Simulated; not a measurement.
# Li2Er2, r2SCAN: a self-consistent calculation at fixed positions

Program: an electronic-structure code (development build), plane waves with its own PAW datasets. The cell is a known structure type with other elements put in, at an estimated volume. It was generated, and needn't be a real material.

## Input

Lengths are in Å, energies in eV and positions fractional. Keys for the starting density, mixing and convergence are left out.

```yaml
crystal:
  lattice:
    - [3.34803736, 3.34803736, 0.0]
    - [0.0, 3.34803736, 3.34803736]
    - [3.34803736, 0.0, 3.34803736]
  atoms:
    - { symbol: Li, position: [0.25, 0.25, 0.25] }
    - { symbol: Li, position: [0.75, 0.75, 0.75] }
    - { symbol: Er, position: [0.0, 0.0, 0.0], spin: 3.0 }
    - { symbol: Er, position: [0.5, 0.5, 0.5], spin: 3.0 }
kpoints:
  mp_grid: { grid: [5, 5, 5], shift: [0.0, 0.0, 0.0] }
magnetization:
  spin_polarized: true
scf:
  occupations: { method: fermi_dirac }
hamiltonian:
  pseudopotentials: { kind: paw }
  xc: r2scan
basis:
  ecutwfc: 500
```

## Result

- Free energy: -24607.9518 eV per cell, -6151.9880 eV per atom (its zero depends on the PAW datasets)
- Energy extrapolated to zero smearing: -24607.8727 eV per cell
- Valence electrons: 50
- k-points at the start of the run: 63 (the crystal's symmetry wasn't imposed)
- Spin: collinear
- Total spin moment of the cell: about 6.5 μB

Electrons near each atom are the smooth valence density's integral over a sphere (radii in Å: Li 1.40, Er 1.40). The spheres may overlap, only waves up to 11 Å⁻¹ are summed, and the values aren't ionic charges. The spin moments are the program's own, from other spheres that don't overlap.

| Atom | Electrons | Spin moment, μB |
|---|---|---|
| Li 1 | 3.12 | 0.04 |
| Li 2 | 3.12 | 0.04 |
| Er 3 | 19.95 | 3.01 |
| Er 4 | 19.95 | 3.01 |

Long-wave Fourier components of the smooth valence density, as its integral over the cell times exp(-iG·r), in electrons:

| h k l | d, Å | Re | Im |
|---|---|---|---|
| 0 1 1 | 3.348 | 26.6 | 0.00 |
| 1 0 1 | 3.348 | 26.6 | 0.00 |
| 1 1 0 | 3.348 | 26.6 | 0.00 |
| 0 1 -1 | 2.367 | 27.2 | 0.00 |
| 1 0 -1 | 2.367 | 27.2 | 0.00 |
| 1 1 2 | 2.367 | 27.2 | 0.00 |
| 1 -1 0 | 2.367 | 27.2 | 0.00 |
| 1 2 1 | 2.367 | 27.2 | 0.00 |
| 2 1 1 | 2.367 | 27.2 | 0.00 |
| 0 0 2 | 1.933 | 16.8 | 0.00 |
| 0 2 0 | 1.933 | 16.8 | 0.00 |
| 2 0 0 | 1.933 | 16.8 | 0.00 |
| 2 2 2 | 1.933 | 16.8 | 0.00 |
| 0 2 2 | 1.674 | 18.6 | 0.00 |

This state isn't known to be the ground state. An open f shell has many self-consistent states, and a run often ends in a higher one.
